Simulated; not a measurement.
# La9Bi9, r2SCAN: a self-consistent calculation at fixed positions

Program: an electronic-structure code (development build), plane waves with its own PAW datasets. The cell is a slab in vacuum. It was generated, and needn't be a real material.

## Input

Lengths are in Å, energies in eV and positions fractional. Keys for the starting density, mixing and convergence are left out.

```yaml
crystal:
  lattice:
    - [4.777069, 0.0, 0.0]
    - [0.148363, -4.81247, 0.0]
    - [0.0, 0.0, 43.52374544]
  atoms:
    - { symbol: La, position: [0.747849, 0.245341, 0.19581854] }
    - { symbol: La, position: [0.209599, 0.75678, 0.27329229] }
    - { symbol: La, position: [0.68892, 0.267043, 0.34817389] }
    - { symbol: La, position: [0.180185, 0.747216, 0.42318811] }
    - { symbol: La, position: [0.669059, 0.265091, 0.49914431] }
    - { symbol: La, position: [0.137738, 0.757511, 0.57732539] }
    - { symbol: La, position: [0.606513, 0.247905, 0.65267798] }
    - { symbol: La, position: [0.101893, 0.77812, 0.72590261] }
    - { symbol: La, position: [0.563858, 0.272226, 0.80351918] }
    - { symbol: Bi, position: [0.222084, 0.763933, 0.19529569] }
    - { symbol: Bi, position: [0.71603, 0.259546, 0.27061767] }
    - { symbol: Bi, position: [0.228603, 0.746901, 0.34762978] }
    - { symbol: Bi, position: [0.675452, 0.26925, 0.42119617] }
    - { symbol: Bi, position: [0.161055, 0.758907, 0.50095941] }
    - { symbol: Bi, position: [0.645439, 0.264207, 0.57913369] }
    - { symbol: Bi, position: [0.128968, 0.754058, 0.65157957] }
    - { symbol: Bi, position: [0.565455, 0.273677, 0.7261398] }
    - { symbol: Bi, position: [0.064639, 0.771459, 0.80470431] }
kpoints:
  mp_grid: { grid: [4, 4, 1], shift: [0.5, 0.0, 0.0] }
magnetization:
  spin_polarized: false
scf:
  occupations: { method: fermi_dirac, width: 0.1234 }
  lower_state_search: "off"
hamiltonian:
  pseudopotentials: { kind: paw }
  xc: r2scan
efield:
  axis: 3
  dipole_correction: true
  amplitude: 0.017
basis:
  ecutwfc: 500
```

## Result

- Free energy: -168103.0530 eV per cell, -9339.0585 eV per atom (its zero depends on the PAW datasets)
- Energy extrapolated to zero smearing: -168103.0116 eV per cell
- Valence electrons: 234
- k-points at the start of the run: 8
- Spin: not polarised

Electrons near each atom are the smooth valence density's integral over a sphere (radii in Å: La 1.40, Bi 1.40). The spheres may overlap, only waves up to 11 Å⁻¹ are summed, and the values aren't ionic charges.

| Atom | Electrons |
|---|---|
| La 1 | 8.09 |
| La 2 | 8.10 |
| La 3 | 8.12 |
| La 4 | 8.10 |
| La 5 | 8.08 |
| La 6 | 8.11 |
| La 7 | 8.13 |
| La 8 | 8.10 |
| La 9 | 8.07 |
| Bi 10 | 13.00 |
| Bi 11 | 13.05 |
| Bi 12 | 13.07 |
| Bi 13 | 13.07 |
| Bi 14 | 13.04 |
| Bi 15 | 13.05 |
| Bi 16 | 13.07 |
| Bi 17 | 13.07 |
| Bi 18 | 12.99 |

Long-wave Fourier components of the smooth valence density, as its integral over the cell times exp(-iG·r), in electrons:

| h k l | d, Å | Re | Im |
|---|---|---|---|
| 0 0 1 | 43.524 | -91.5 | 0.04 |
| 0 0 2 | 21.762 | -51.8 | -0.91 |
| 0 0 3 | 14.508 | -3.56 | 0.50 |
| 0 0 4 | 10.881 | 18.5 | 1.10 |
| 0 0 5 | 8.705 | 25.4 | -0.94 |
| 0 0 6 | 7.254 | 7.94 | -0.94 |
| 0 0 7 | 6.218 | -13.0 | 1.34 |
| 0 0 8 | 5.441 | -19.9 | 0.82 |
| 0 0 9 | 4.836 | -15.7 | -2.04 |
| 0 1 0 | 4.812 | -1.88 | 5.07 |
| 0 1 1 | 4.783 | 3.02 | 3.25 |
| 0 1 -1 | 4.783 | 3.09 | 1.60 |
| 1 0 0 | 4.775 | -0.04 | -6.40 |
| 1 0 1 | 4.746 | 4.54 | 0.05 |

This state isn't known to be the ground state.
